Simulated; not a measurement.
# K2SnCl6, r2SCAN: a self-consistent calculation at fixed positions

Program: an electronic-structure code (development build), plane waves with its own PAW datasets. The cell is a known structure type with other elements put in, at an estimated volume, with no exact symmetry. It was generated, and needn't be a real material.

## Input

Lengths are in Å, energies in eV and positions fractional. Keys for the starting density, mixing and convergence are left out.

```yaml
crystal:
  lattice:
    - [-0.01152065, 4.87909814, 4.87916052]
    - [4.87657187, -0.0107027, 4.87834257]
    - [4.87122454, 4.87293287, -0.00535538]
  atoms:
    - { symbol: K, position: [0.259319, 0.227534, 0.265485] }
    - { symbol: K, position: [0.752653, 0.740902, 0.740977] }
    - { symbol: Sn, position: [0.951125, 0.026731, 0.02075] }
    - { symbol: Cl, position: [0.743811, 0.261323, 0.224954] }
    - { symbol: Cl, position: [0.243965, 0.794113, 0.24815] }
    - { symbol: Cl, position: [0.270336, 0.752399, 0.7294] }
    - { symbol: Cl, position: [0.817299, 0.241164, 0.738525] }
    - { symbol: Cl, position: [0.293203, 0.25638, 0.730817] }
    - { symbol: Cl, position: [0.767001, 0.764189, 0.283659] }
kpoints:
  mp_grid: { grid: [3, 3, 3], shift: [0.0, 0.0, 0.0] }
magnetization:
  spin_polarized: false
scf:
  occupations: { method: fermi_dirac }
  lower_state_search: "off"
hamiltonian:
  pseudopotentials: { kind: paw }
  xc: r2scan
basis:
  ecutwfc: 500
```

## Result

- Free energy: -15637.5023 eV per cell, -1737.5003 eV per atom (its zero depends on the PAW datasets)
- Energy extrapolated to zero smearing: -15637.5023 eV per cell
- Valence electrons: 74
- k-points at the start of the run: 14
- Spin: not polarised

Electrons near each atom are the smooth valence density's integral over a sphere (radii in Å: K 1.40, Sn 1.40, Cl 1.28). The spheres may overlap, only waves up to 11 Å⁻¹ are summed, and the values aren't ionic charges.

| Atom | Electrons |
|---|---|
| K 1 | 7.80 |
| K 2 | 7.80 |
| Sn 3 | 12.76 |
| Cl 4 | 6.41 |
| Cl 5 | 6.23 |
| Cl 6 | 6.20 |
| Cl 7 | 6.45 |
| Cl 8 | 6.21 |
| Cl 9 | 6.36 |

Long-wave Fourier components of the smooth valence density, as the integral over the cell of the density times exp(-iG·r), in electrons:

| h k l | d, Å | Re | Im |
|---|---|---|---|
| 1 0 0 | 5.643 | 11.2 | 2.73 |
| 0 1 0 | 5.642 | 13.8 | -1.98 |
| 0 0 1 | 5.633 | 8.10 | -1.17 |
| 1 1 1 | 5.625 | 14.6 | -0.46 |
| 1 1 0 | 4.881 | 7.64 | -0.77 |
| 1 0 1 | 4.881 | 7.90 | 2.82 |
| 0 1 1 | 4.880 | 7.07 | -7.31 |
| 1 -1 0 | 3.457 | 11.3 | 2.17 |
| 0 1 -1 | 3.453 | 11.6 | 0.90 |
| 1 0 -1 | 3.453 | 10.8 | 4.59 |
| 2 1 1 | 3.450 | 13.3 | 10.4 |
| 1 2 1 | 3.449 | 11.5 | 0.02 |
| 1 1 2 | 3.445 | 11.2 | -3.37 |
| 1 -1 1 | 2.947 | 2.33 | 2.95 |

This state isn't known to be the ground state.
